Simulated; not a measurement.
# Cl8Sm4, r2SCAN: a self-consistent calculation at fixed positions

Program: an electronic-structure code (development build), plane waves with its own PAW datasets. The cell is disordered. It was generated, and needn't be a real material.

## Input

Lengths are in Å, energies in eV and positions fractional. Keys for the starting density, mixing and convergence are left out.

```yaml
crystal:
  lattice:
    - [7.223267, -0.063902, -0.941958]
    - [-0.759666, 6.678823, -1.36639]
    - [-0.188203, -0.190397, 7.125998]
  atoms:
    - { symbol: Cl, position: [0.486405, 0.622625, 0.079345] }
    - { symbol: Cl, position: [0.317398, 0.71545, 0.708808] }
    - { symbol: Cl, position: [0.930214, 0.112843, 0.594814] }
    - { symbol: Cl, position: [0.362499, 0.075437, 0.353234] }
    - { symbol: Cl, position: [0.8841, 0.764057, 0.635973] }
    - { symbol: Cl, position: [0.657171, 0.024128, 0.88253] }
    - { symbol: Cl, position: [0.281546, 0.633003, 0.338448] }
    - { symbol: Cl, position: [0.643251, 0.883424, 0.386155] }
    - { symbol: Sm, position: [0.957287, 0.802737, 0.093865] }
    - { symbol: Sm, position: [0.268925, 0.180244, 0.941922] }
    - { symbol: Sm, position: [0.62674, 0.402425, 0.696837] }
    - { symbol: Sm, position: [0.879384, 0.340948, 0.264828] }
kpoints:
  mp_grid: { grid: [3, 3, 3], shift: [0.0, 0.5, 0.5] }
magnetization:
  spin_polarized: false
scf:
  occupations: { method: gaussian, width: 0.2797 }
  lower_state_search: standard
hamiltonian:
  pseudopotentials: { kind: paw }
  xc: r2scan
basis:
  ecutwfc: 500
```

## Result

- Free energy: -41694.6230 eV per cell, -3474.5519 eV per atom (its zero depends on the PAW datasets)
- Energy extrapolated to zero smearing: -41694.3634 eV per cell
- Valence electrons: 120
- k-points at the start of the run: 14
- Spin: not polarised

Electrons near each atom are the smooth valence density's integral over a sphere (radii in Å: Cl 1.28, Sm 1.40). The spheres may overlap, only waves up to 11 Å⁻¹ are summed, and the values aren't ionic charges.

| Atom | Electrons |
|---|---|
| Cl 1 | 6.20 |
| Cl 2 | 6.20 |
| Cl 3 | 6.27 |
| Cl 4 | 6.19 |
| Cl 5 | 6.24 |
| Cl 6 | 6.20 |
| Cl 7 | 6.21 |
| Cl 8 | 6.29 |
| Sm 9 | 13.58 |
| Sm 10 | 13.55 |
| Sm 11 | 13.56 |
| Sm 12 | 13.58 |

Long-wave Fourier components of the smooth valence density, as its integral over the cell times exp(-iG·r), in electrons:

| h k l | d, Å | Re | Im |
|---|---|---|---|
| 1 0 0 | 7.134 | 0.98 | 9.02 |
| 0 0 1 | 6.838 | 5.91 | -2.29 |
| 0 1 0 | 6.630 | 3.19 | -1.13 |
| 0 1 -1 | 5.461 | -0.73 | -0.61 |
| 1 0 -1 | 5.454 | 3.93 | 3.62 |
| 1 -1 0 | 5.211 | 4.89 | -8.08 |
| 1 1 0 | 4.565 | 6.60 | -0.90 |
| 1 0 1 | 4.543 | 0.85 | -22.6 |
| 1 1 -1 | 4.413 | -4.10 | -3.49 |
| 0 1 1 | 4.274 | 9.70 | 0.07 |
| 1 -1 1 | 4.263 | 23.4 | 2.61 |
| 1 -1 -1 | 4.036 | 4.54 | -20.1 |
| 2 0 0 | 3.567 | -3.54 | 16.8 |
| 2 0 -1 | 3.427 | -15.7 | 8.20 |

This state isn't known to be the ground state.
